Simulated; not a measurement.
# Ir4Cm2, PBE: a self-consistent calculation at fixed positions

Program: an electronic-structure code (development build), plane waves with its own PAW datasets. The cell is disordered. It was generated, and needn't be a real material.

## Input

Lengths are in Å, energies in eV and positions fractional. Keys for the starting density, mixing and convergence are left out.

```yaml
crystal:
  lattice:
    - [4.530543, 0.151013, -0.099617]
    - [-0.366523, 4.92637, -0.025246]
    - [-0.188064, -0.39329, 4.837236]
  atoms:
    - { symbol: Ir, position: [0.743555, 0.885236, 0.855612] }
    - { symbol: Ir, position: [0.263384, 0.145496, 0.647451] }
    - { symbol: Ir, position: [0.464639, 0.217681, 0.144999] }
    - { symbol: Ir, position: [0.770982, 0.348804, 0.591055] }
    - { symbol: Cm, position: [0.503, 0.743106, 0.347085] }
    - { symbol: Cm, position: [0.978333, 0.480383, 0.109984] }
kpoints:
  mp_grid: { grid: [4, 4, 4], shift: [0.0, 0.5, 0.5] }
magnetization:
  spin_polarized: false
scf:
  occupations: { method: fermi_dirac }
  lower_state_search: "off"
hamiltonian:
  pseudopotentials: { kind: paw }
  xc: pbe
basis:
  ecutwfc: 420
```

## Result

- Free energy: -80121.3959 eV per cell, -13353.5660 eV per atom (its zero depends on the PAW datasets)
- Energy extrapolated to zero smearing: -80121.0412 eV per cell
- Valence electrons: 104
- k-points at the start of the run: 32
- Spin: not polarised

Electrons near each atom are the smooth valence density's integral over a sphere (radii in Å: Ir 1.40, Cm 1.40). The spheres may overlap, only waves up to 11 Å⁻¹ are summed, and the values aren't ionic charges.

| Atom | Electrons |
|---|---|
| Ir 1 | 16.18 |
| Ir 2 | 16.22 |
| Ir 3 | 16.56 |
| Ir 4 | 16.43 |
| Cm 5 | 16.15 |
| Cm 6 | 16.16 |

Long-wave Fourier components of the smooth valence density, as its integral over the cell times exp(-iG·r), in electrons:

| h k l | d, Å | Re | Im |
|---|---|---|---|
| 0 1 0 | 4.918 | -0.93 | -14.3 |
| 0 0 1 | 4.829 | -0.16 | -1.79 |
| 1 0 0 | 4.520 | -13.0 | 12.3 |
| 0 1 -1 | 3.604 | -6.02 | -11.0 |
| 1 0 -1 | 3.416 | 13.6 | -6.53 |
| 1 -1 0 | 3.408 | -4.53 | -4.49 |
| 0 1 1 | 3.307 | 5.23 | 17.1 |
| 1 1 0 | 3.254 | -22.8 | -8.81 |
| 1 0 1 | 3.195 | 0.17 | 13.3 |
| 1 1 -1 | 2.840 | -14.2 | 20.5 |
| 1 -1 1 | 2.796 | 0.90 | 11.7 |
| 1 -1 -1 | 2.772 | -2.19 | -9.55 |
| 1 1 1 | 2.576 | -12.6 | 19.6 |
| 0 2 0 | 2.459 | -10.9 | 5.81 |

This state isn't known to be the ground state.
